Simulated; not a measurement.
# O4Br2, r2SCAN: a self-consistent calculation at fixed positions

Program: an electronic-structure code (development build), plane waves with its own PAW datasets. The cell is a slab in vacuum. It was generated, and needn't be a real material.

## Input

Lengths are in Å, energies in eV and positions fractional. Keys for the starting density, mixing and convergence are left out.

```yaml
crystal:
  lattice:
    - [3.448008, 0.0, 0.0]
    - [-0.014083, 3.871914, 0.0]
    - [0.0, 0.0, 18.159993]
  atoms:
    - { symbol: O, position: [0.496603, 0.982292, 0.130614] }
    - { symbol: O, position: [0.994422, 0.483377, 0.043988] }
    - { symbol: Br, position: [0.977368, 0.957556, 0.221508] }
    - { symbol: Br, position: [0.450343, 0.454149, 0.389884] }
    - { symbol: O, position: [0.970299, 0.011991, 0.051374] }
    - { symbol: O, position: [0.502697, 0.485102, 0.123698] }
kpoints:
  mp_grid: { grid: [5, 5, 1], shift: [0.5, 0.0, 0.0] }
magnetization:
  spin_polarized: false
scf:
  occupations: { method: fermi_dirac }
  lower_state_search: "off"
hamiltonian:
  pseudopotentials: { kind: paw }
  xc: r2scan
basis:
  ecutwfc: 500
```

## Result

- Free energy: -7838.5067 eV per cell, -1306.4178 eV per atom (its zero depends on the PAW datasets)
- Energy extrapolated to zero smearing: -7838.3557 eV per cell
- Valence electrons: 38
- k-points at the start of the run: 13
- Spin: not polarised

Electrons near each atom are the smooth valence density's integral over a sphere (radii in Å: O 0.95, Br 1.40). The spheres may overlap, only waves up to 11 Å⁻¹ are summed, and the values aren't ionic charges.

| Atom | Electrons |
|---|---|
| O 1 | 5.15 |
| O 2 | 5.09 |
| Br 3 | 5.70 |
| Br 4 | 5.72 |
| O 5 | 5.13 |
| O 6 | 5.14 |

Long-wave Fourier components of the smooth valence density, as its integral over the cell times exp(-iG·r), in electrons:

| h k l | d, Å | Re | Im |
|---|---|---|---|
| 0 0 1 | 18.160 | 15.6 | -23.0 |
| 0 0 2 | 9.080 | 4.53 | -14.0 |
| 0 0 3 | 6.053 | -1.34 | -16.1 |
| 0 0 4 | 4.540 | -7.29 | -4.19 |
| 0 1 0 | 3.872 | -0.17 | -0.92 |
| 0 1 1 | 3.787 | 3.35 | -1.23 |
| 0 1 -1 | 3.787 | 3.19 | 1.71 |
| 0 0 5 | 3.632 | 0.92 | -3.36 |
| 0 1 2 | 3.562 | -3.43 | -6.61 |
| 0 1 -2 | 3.562 | -5.30 | 3.07 |
| 1 0 0 | 3.448 | -0.11 | 0.38 |
| 1 0 1 | 3.388 | 5.44 | 4.51 |
| 1 0 -1 | 3.388 | 5.28 | -0.85 |
| 0 1 3 | 3.262 | -5.85 | 3.79 |

This state isn't known to be the ground state.
